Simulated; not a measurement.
# TeRb2Cl6, r2SCAN: a self-consistent calculation at fixed positions

Program: an electronic-structure code (development build), plane waves with its own PAW datasets. The cell is a known structure type with other elements put in, then strained and with its atoms displaced. It was generated, and needn't be a real material.

## Input

Lengths are in Å, energies in eV and positions fractional. Keys for the starting density, mixing and convergence are left out.

```yaml
crystal:
  lattice:
    - [-0.06598, 5.450236, 5.310264]
    - [5.379014, 0.038403, 5.205881]
    - [5.259175, 5.226013, 0.158243]
  atoms:
    - { symbol: Te, position: [0.009116, 0.940284, 0.01364] }
    - { symbol: Rb, position: [0.252625, 0.277158, 0.24765] }
    - { symbol: Rb, position: [0.691893, 0.797042, 0.797554] }
    - { symbol: Cl, position: [0.782762, 0.246534, 0.229043] }
    - { symbol: Cl, position: [0.278748, 0.757735, 0.214027] }
    - { symbol: Cl, position: [0.237779, 0.790022, 0.758525] }
    - { symbol: Cl, position: [0.789575, 0.28116, 0.693142] }
    - { symbol: Cl, position: [0.262822, 0.241321, 0.770858] }
    - { symbol: Cl, position: [0.720948, 0.805709, 0.223934] }
kpoints:
  mp_grid: { grid: [3, 3, 3], shift: [0.0, 0.5, 0.5] }
magnetization:
  spin_polarized: false
scf:
  occupations: { method: gaussian, width: 0.1744 }
  lower_state_search: "off"
hamiltonian:
  pseudopotentials: { kind: paw }
  xc: r2scan
basis:
  ecutwfc: 500
```

## Result

- Free energy: -20063.0846 eV per cell, -2229.2316 eV per atom (its zero depends on the PAW datasets)
- Energy extrapolated to zero smearing: -20063.0846 eV per cell
- Valence electrons: 76
- k-points at the start of the run: 14
- Spin: not polarised

Electrons near each atom are the smooth valence density's integral over a sphere (radii in Å: Te 1.40, Rb 1.40, Cl 1.28). The spheres may overlap, only waves up to 11 Å⁻¹ are summed, and the values aren't ionic charges.

| Atom | Electrons |
|---|---|
| Te 1 | 14.00 |
| Rb 2 | 7.43 |
| Rb 3 | 7.45 |
| Cl 4 | 6.17 |
| Cl 5 | 6.19 |
| Cl 6 | 6.34 |
| Cl 7 | 6.13 |
| Cl 8 | 6.16 |
| Cl 9 | 6.28 |

Long-wave Fourier components of the smooth valence density, as the integral over the cell of the density times exp(-iG·r), in electrons:

| h k l | d, Å | Re | Im |
|---|---|---|---|
| 1 0 0 | 6.249 | 11.4 | -1.40 |
| 1 1 1 | 6.151 | 13.3 | 2.62 |
| 0 1 0 | 6.083 | 16.4 | 3.64 |
| 0 0 1 | 5.905 | 17.5 | -1.47 |
| 0 1 1 | 5.349 | 11.7 | 9.72 |
| 1 0 1 | 5.311 | 10.2 | -2.74 |
| 1 1 0 | 5.174 | 9.53 | 0.08 |
| 1 -1 0 | 3.837 | 9.91 | 1.69 |
| 2 1 1 | 3.803 | 12.2 | 2.44 |
| 1 2 1 | 3.741 | 9.94 | 4.47 |
| 1 1 2 | 3.704 | 11.4 | -3.79 |
| 1 0 -1 | 3.698 | 10.1 | -0.36 |
| 0 1 -1 | 3.616 | 12.1 | 7.32 |
| 2 0 1 | 3.272 | 9.98 | -1.94 |

This state isn't known to be the ground state.
